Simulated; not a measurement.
# Pd2F4, r2SCAN +U: a self-consistent calculation at fixed positions

Program: an electronic-structure code (development build), plane waves with its own PAW datasets. The cell is a known structure type with other elements put in, at an estimated volume. It was generated, and needn't be a real material.

## Input

Lengths are in Å, energies in eV and positions fractional. Keys for the starting density, mixing and convergence are left out.

```yaml
crystal:
  lattice:
    - [5.03060036, 0.0, 0.0]
    - [0.0, 5.03060036, 0.0]
    - [0.0, 0.0, 3.30687358]
  atoms:
    - { symbol: Pd, position: [0.0, 0.0, 0.0], spin: 2.0 }
    - { symbol: Pd, position: [0.5, 0.5, 0.5], spin: -2.0 }
    - { symbol: F, position: [0.304, 0.304, 0.0] }
    - { symbol: F, position: [0.696, 0.696, 0.0] }
    - { symbol: F, position: [0.804, 0.196, 0.5] }
    - { symbol: F, position: [0.196, 0.804, 0.5] }
kpoints:
  mp_grid: { grid: [4, 4, 5], shift: [0.0, 0.0, 0.5] }
magnetization:
  spin_polarized: true
scf:
  occupations: { method: fermi_dirac, width: 0.0234 }
hamiltonian:
  pseudopotentials: { kind: paw }
  xc: r2scan
  hubbard:
    projectors: all-electron-ortho-atomic
    sites: [{ species: Pd, l: d, u_eff: 3.1 }]
basis:
  ecutwfc: 500
```

## Result

- Free energy: -17205.9638 eV per cell, -2867.6606 eV per atom (its zero depends on the PAW datasets)
- Energy extrapolated to zero smearing: -17205.9638 eV per cell
- Valence electrons: 64
- k-points at the start of the run: 21
- Spin: collinear
- Total spin moment of the cell: about 0.0 μB

Electrons near each atom are the smooth valence density's integral over a sphere (radii in Å: Pd 1.40, F 0.96). The spheres may overlap, only waves up to 11 Å⁻¹ are summed, and the values aren't ionic charges. The spin moments are the program's own, from other spheres that don't overlap.

| Atom | Electrons | Spin moment, μB |
|---|---|---|
| Pd 1 | 16.88 | 1.45 |
| Pd 2 | 16.88 | -1.45 |
| F 3 | 6.73 | -0.06 |
| F 4 | 6.73 | -0.06 |
| F 5 | 6.73 | 0.06 |
| F 6 | 6.73 | 0.06 |

Long-wave Fourier components of the smooth valence density, as its integral over the cell times exp(-iG·r), in electrons:

| h k l | d, Å | Re | Im |
|---|---|---|---|
| 1 1 0 | 3.557 | 28.2 | 0.00 |
| 1 -1 0 | 3.557 | 28.2 | 0.00 |
| 0 1 1 | 2.763 | 14.6 | 0.00 |
| 0 1 -1 | 2.763 | 14.6 | 0.00 |
| 1 0 1 | 2.763 | 14.6 | 0.00 |
| 1 0 -1 | 2.763 | 14.6 | 0.00 |
| 0 2 0 | 2.515 | 4.50 | 0.00 |
| 2 0 0 | 2.515 | 4.50 | 0.00 |
| 1 1 1 | 2.422 | -16.9 | 0.00 |
| 1 1 -1 | 2.422 | -16.9 | 0.00 |
| 1 -1 1 | 2.422 | 16.9 | 0.00 |
| 1 -1 -1 | 2.422 | 16.9 | 0.00 |
| 1 2 0 | 2.250 | 10.6 | 0.00 |
| 1 -2 0 | 2.250 | -10.6 | 0.00 |

This state isn't known to be the ground state.
